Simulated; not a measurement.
# CsSeBr3, r2SCAN: a self-consistent calculation at fixed positions

Program: an electronic-structure code (development build), plane waves with its own PAW datasets. The cell is a known structure type with other elements put in, then strained and with its atoms displaced. It was generated, and needn't be a real material.

## Input

Lengths are in Å, energies in eV and positions fractional. Keys for the starting density, mixing and convergence are left out.

```yaml
crystal:
  lattice:
    - [5.3755, 0.007281, 0.027792]
    - [0.007281, 5.380601, 0.000336]
    - [0.027792, 0.000336, 5.329271]
  atoms:
    - { symbol: Cs, position: [0.999019, 0.003418, 0.999697] }
    - { symbol: Se, position: [0.497072, 0.503739, 0.500731] }
    - { symbol: Br, position: [0.00642, 0.508755, 0.506692] }
    - { symbol: Br, position: [0.500875, 0.991278, 0.489943] }
    - { symbol: Br, position: [0.506591, 0.50379, 0.99602] }
kpoints:
  mp_grid: { grid: [4, 4, 4], shift: [0.5, 0.5, 0.5] }
magnetization:
  spin_polarized: false
scf:
  occupations: { method: fermi_dirac, width: 0.09 }
  lower_state_search: "off"
hamiltonian:
  pseudopotentials: { kind: paw }
  xc: r2scan
basis:
  ecutwfc: 500
```

## Result

- Free energy: -19546.5158 eV per cell, -3909.3032 eV per atom (its zero depends on the PAW datasets)
- Energy extrapolated to zero smearing: -19546.4510 eV per cell
- Valence electrons: 46
- k-points at the start of the run: 32
- Spin: not polarised

Electrons near each atom are the smooth valence density's integral over a sphere (radii in Å: Cs 1.40, Se 1.40, Br 1.40). The spheres may overlap, only waves up to 11 Å⁻¹ are summed, and the values aren't ionic charges.

| Atom | Electrons |
|---|---|
| Cs 1 | 6.69 |
| Se 2 | 14.82 |
| Br 3 | 6.08 |
| Br 4 | 6.08 |
| Br 5 | 6.08 |

Long-wave Fourier components of the smooth valence density, as its integral over the cell times exp(-iG·r), in electrons:

| h k l | d, Å | Re | Im |
|---|---|---|---|
| 0 1 0 | 5.381 | -13.0 | 0.90 |
| 1 0 0 | 5.375 | -13.0 | -0.18 |
| 0 0 1 | 5.329 | -13.0 | 0.09 |
| 1 1 0 | 3.808 | 12.5 | -0.20 |
| 1 0 1 | 3.804 | 12.5 | 0.84 |
| 1 -1 0 | 3.798 | 12.5 | 0.73 |
| 0 1 1 | 3.787 | 12.5 | -1.29 |
| 0 1 -1 | 3.786 | 12.5 | -0.15 |
| 1 0 -1 | 3.765 | 12.4 | 0.28 |
| 1 1 1 | 3.109 | 1.25 | -0.14 |
| 1 -1 1 | 3.103 | 1.28 | -0.36 |
| 1 1 -1 | 3.087 | 1.17 | -0.52 |
| 1 -1 -1 | 3.082 | 1.14 | -0.74 |
| 0 2 0 | 2.690 | 19.1 | -0.65 |

This state isn't known to be the ground state.
